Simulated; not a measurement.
# Ni2O4, PBE +U: a self-consistent calculation at fixed positions

Program: an electronic-structure code (development build), plane waves with its own PAW datasets. The cell is a known structure type with other elements put in, at an estimated volume. It was generated, and needn't be a real material.

## Input

Lengths are in Å, energies in eV and positions fractional. Keys for the starting density, mixing and convergence are left out.

```yaml
crystal:
  lattice:
    - [4.405096, 0.0, 0.0]
    - [0.0, 4.354235, 0.0]
    - [0.0, 0.0, 3.037272]
  atoms:
    - { symbol: Ni, position: [0.0, 0.0, 0.0], spin: 2, spin_axis: [0.0, 0.0, 1.0] }
    - { symbol: Ni, position: [0.5, 0.5, 0.5], spin: -2, spin_axis: [0.0, 0.0, 1.0] }
    - { symbol: O, position: [0.3101, 0.3005, 0.0] }
    - { symbol: O, position: [0.6899, 0.6995, 0.0] }
    - { symbol: O, position: [0.8101, 0.1995, 0.5] }
    - { symbol: O, position: [0.1899, 0.8005, 0.5] }
kpoints:
  mp_grid: { grid: [4, 4, 6], shift: [0.5, 0.5, 0.0] }
magnetization:
  noncollinear: true
  spin_orbit: false
scf:
  occupations: { method: fermi_dirac }
hamiltonian:
  pseudopotentials: { kind: paw }
  xc: pbe
  hubbard:
    projectors: all-electron-ortho-atomic
    sites: [{ species: Ni, l: d, u_eff: 4.65 }]
basis:
  ecutwfc: 420
```

## Result

- Free energy: -13937.7937 eV per cell, -2322.9656 eV per atom (its zero depends on the PAW datasets)
- Energy extrapolated to zero smearing: -13937.7211 eV per cell
- Valence electrons: 60
- k-points at the start of the run: 96 (the crystal's symmetry wasn't imposed)
- Spin: spinor wavefunctions
- Total spin moment of the cell: about (0.0, 0.0, 0.0) μB

Electrons near each atom are the smooth valence density's integral over a sphere (radii in Å: Ni 1.38, O 0.95). The spheres may overlap, only waves up to 11 Å⁻¹ are summed, and the values aren't ionic charges. The spin moments are the program's own, under a smooth weight round each atom that overlaps its neighbours', so an atom can show some of a neighbour's spin and they needn't add up to the total.

| Atom | Electrons | Spin moment (x, y, z), μB |
|---|---|---|
| Ni 1 | 18.47 | 0.00, 0.00, -0.80 |
| Ni 2 | 18.47 | 0.00, 0.00, -0.80 |
| O 3 | 5.54 | 0.00, 0.00, 0.33 |
| O 4 | 5.54 | 0.00, 0.00, 0.33 |
| O 5 | 5.54 | 0.00, 0.00, 0.33 |
| O 6 | 5.54 | 0.00, 0.00, 0.33 |

Eigenvalues of the Hubbard occupation matrices (spin and orbital together):

- Ni 1 3d: 0.29 0.33 0.78 0.83 0.98 0.98 0.99 0.99 0.99 1.00
- Ni 2 3d: 0.29 0.33 0.78 0.83 0.98 0.98 0.99 0.99 0.99 1.00

Long-wave Fourier components of the smooth valence density, as the integral over the cell of the density times exp(-iG·r), in electrons:

| h k l | d, Å | Re | Im |
|---|---|---|---|
| 1 1 0 | 3.097 | 29.1 | 0.00 |
| 1 -1 0 | 3.097 | 29.1 | 0.00 |
| 1 0 1 | 2.501 | 18.7 | 0.00 |
| 1 0 -1 | 2.501 | 18.7 | 0.00 |
| 0 1 1 | 2.491 | 19.6 | 0.00 |
| 0 1 -1 | 2.491 | 19.6 | 0.00 |
| 2 0 0 | 2.203 | 12.8 | 0.00 |
| 0 2 0 | 2.177 | 11.7 | 0.00 |
| 1 1 1 | 2.168 | -11.6 | 0.00 |
| 1 1 -1 | 2.168 | -11.6 | 0.00 |
| 1 -1 1 | 2.168 | 11.6 | 0.00 |
| 1 -1 -1 | 2.168 | 11.6 | 0.00 |
| 2 1 0 | 1.965 | 7.54 | 0.00 |
| 2 -1 0 | 1.965 | -7.54 | 0.00 |

This state isn't known to be the ground state.
